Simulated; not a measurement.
# GaSb, r2SCAN with spin-orbit coupling: a self-consistent calculation at fixed positions

Program: an electronic-structure code (development build), plane waves with its own PAW datasets. The cell is a known structure type with other elements put in, at an estimated volume. It was generated, and needn't be a real material.

## Input

Lengths are in Å, energies in eV and positions fractional. Keys for the starting density, mixing and convergence are left out.

```yaml
crystal:
  lattice:
    - [0.0, 3.016186, 3.016186]
    - [3.016186, 0.0, 3.016186]
    - [3.016186, 3.016186, 0.0]
  atoms:
    - { symbol: Ga, position: [0.0, 0.0, 0.0] }
    - { symbol: Sb, position: [0.25, 0.25, 0.25] }
kpoints:
  mp_grid: { grid: [5, 5, 5], shift: [0.0, 0.0, 0.0] }
magnetization:
  noncollinear: true
  spin_orbit: true
scf:
  occupations: { method: fermi_dirac, width: 0.0413 }
hamiltonian:
  pseudopotentials: { kind: paw_fr }
  xc: r2scan
basis:
  ecutwfc: 500
```

## Result

- Free energy: -10276.5019 eV per cell, -5138.2509 eV per atom (its zero depends on the PAW datasets)
- Energy extrapolated to zero smearing: -10276.5019 eV per cell
- Valence electrons: 28
- k-points at the start of the run: 10
- Spin: spinor wavefunctions, with every site's spin moment under 0.01 μB

Electrons near each atom are the smooth valence density's integral over a sphere (radii in Å: Ga 1.40, Sb 1.40). The spheres may overlap, only waves up to 11 Å⁻¹ are summed, and the values aren't ionic charges.

| Atom | Electrons |
|---|---|
| Ga 1 | 12.17 |
| Sb 2 | 13.33 |

Long-wave Fourier components of the smooth valence density, as its integral over the cell times exp(-iG·r), in electrons:

| h k l | d, Å | Re | Im |
|---|---|---|---|
| 0 0 1 | 3.483 | 9.80 | -9.98 |
| 0 1 0 | 3.483 | 9.80 | -9.98 |
| 1 0 0 | 3.483 | 9.80 | -9.98 |
| 1 1 1 | 3.483 | 9.80 | 9.98 |
| 0 1 1 | 3.016 | 0.16 | 0.00 |
| 1 0 1 | 3.016 | 0.16 | 0.00 |
| 1 1 0 | 3.016 | 0.16 | 0.00 |
| 1 2 1 | 2.133 | 13.6 | 0.00 |
| 2 1 1 | 2.133 | 13.6 | 0.00 |
| 0 1 -1 | 2.133 | 13.6 | 0.00 |
| 1 0 -1 | 2.133 | 13.6 | 0.00 |
| 1 1 2 | 2.133 | 13.6 | 0.00 |
| 1 -1 0 | 2.133 | 13.6 | 0.00 |
| 0 1 2 | 1.819 | 6.36 | 5.12 |

This state isn't known to be the ground state.
